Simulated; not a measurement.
# Cd3AlB4, PBE: a self-consistent calculation at fixed positions

Program: an electronic-structure code (development build), plane waves with its own PAW datasets. The cell is a known structure type with other elements put in, at an estimated volume. It was generated, and needn't be a real material.

## Input

Lengths are in Å, energies in eV and positions fractional. Keys for the starting density, mixing and convergence are left out.

```yaml
crystal:
  lattice:
    - [3.321052, 0.0, 0.0]
    - [0.0, 3.345997, 0.0]
    - [0.0, 0.0, 9.049743]
  atoms:
    - { symbol: Cd, position: [0.5, 0.0, 0.0] }
    - { symbol: Cd, position: [0.0, 0.0, 0.29923] }
    - { symbol: Cd, position: [0.0, 0.0, 0.70077] }
    - { symbol: Al, position: [0.5, 0.5, 0.5] }
    - { symbol: B, position: [0.0, 0.5, 0.1077] }
    - { symbol: B, position: [0.0, 0.5, 0.8923] }
    - { symbol: B, position: [0.5, 0.5, 0.2214] }
    - { symbol: B, position: [0.5, 0.5, 0.7786] }
kpoints:
  mp_grid: { grid: [5, 5, 2], shift: [0.0, 0.0, 0.5] }
magnetization:
  spin_polarized: false
scf:
  occupations: { method: fermi_dirac }
  lower_state_search: "off"
hamiltonian:
  pseudopotentials: { kind: paw }
  xc: pbe
basis:
  ecutwfc: 420
```

## Result

- Free energy: -25917.7823 eV per cell, -3239.7228 eV per atom (its zero depends on the PAW datasets)
- Energy extrapolated to zero smearing: -25917.7458 eV per cell
- Valence electrons: 75
- k-points at the start of the run: 9
- Spin: not polarised

Electrons near each atom are the smooth valence density's integral over a sphere (radii in Å: Cd 1.40, Al 1.40, B 1.15). The spheres may overlap, only waves up to 11 Å⁻¹ are summed, and the values aren't ionic charges.

| Atom | Electrons |
|---|---|
| Cd 1 | 18.97 |
| Cd 2 | 19.02 |
| Cd 3 | 19.02 |
| Al 4 | 1.94 |
| B 5 | 2.87 |
| B 6 | 2.87 |
| B 7 | 2.78 |
| B 8 | 2.78 |

Long-wave Fourier components of the smooth valence density, as its integral over the cell times exp(-iG·r), in electrons:

| h k l | d, Å | Re | Im |
|---|---|---|---|
| 0 0 1 | 9.050 | 10.2 | 0.00 |
| 0 0 2 | 4.525 | -12.1 | 0.00 |
| 0 1 0 | 3.346 | 36.0 | 0.00 |
| 1 0 0 | 3.321 | 13.6 | 0.00 |
| 0 1 1 | 3.138 | 3.11 | 0.00 |
| 0 1 -1 | 3.138 | 3.11 | 0.00 |
| 1 0 1 | 3.118 | -19.9 | 0.00 |
| 1 0 -1 | 3.118 | -19.9 | 0.00 |
| 0 0 3 | 3.017 | 32.0 | 0.00 |
| 0 1 2 | 2.690 | -6.36 | 0.00 |
| 0 1 -2 | 2.690 | -6.36 | 0.00 |
| 1 0 2 | 2.677 | -30.2 | 0.00 |
| 1 0 -2 | 2.677 | -30.2 | 0.00 |
| 1 1 0 | 2.357 | 11.1 | 0.00 |

This state isn't known to be the ground state.
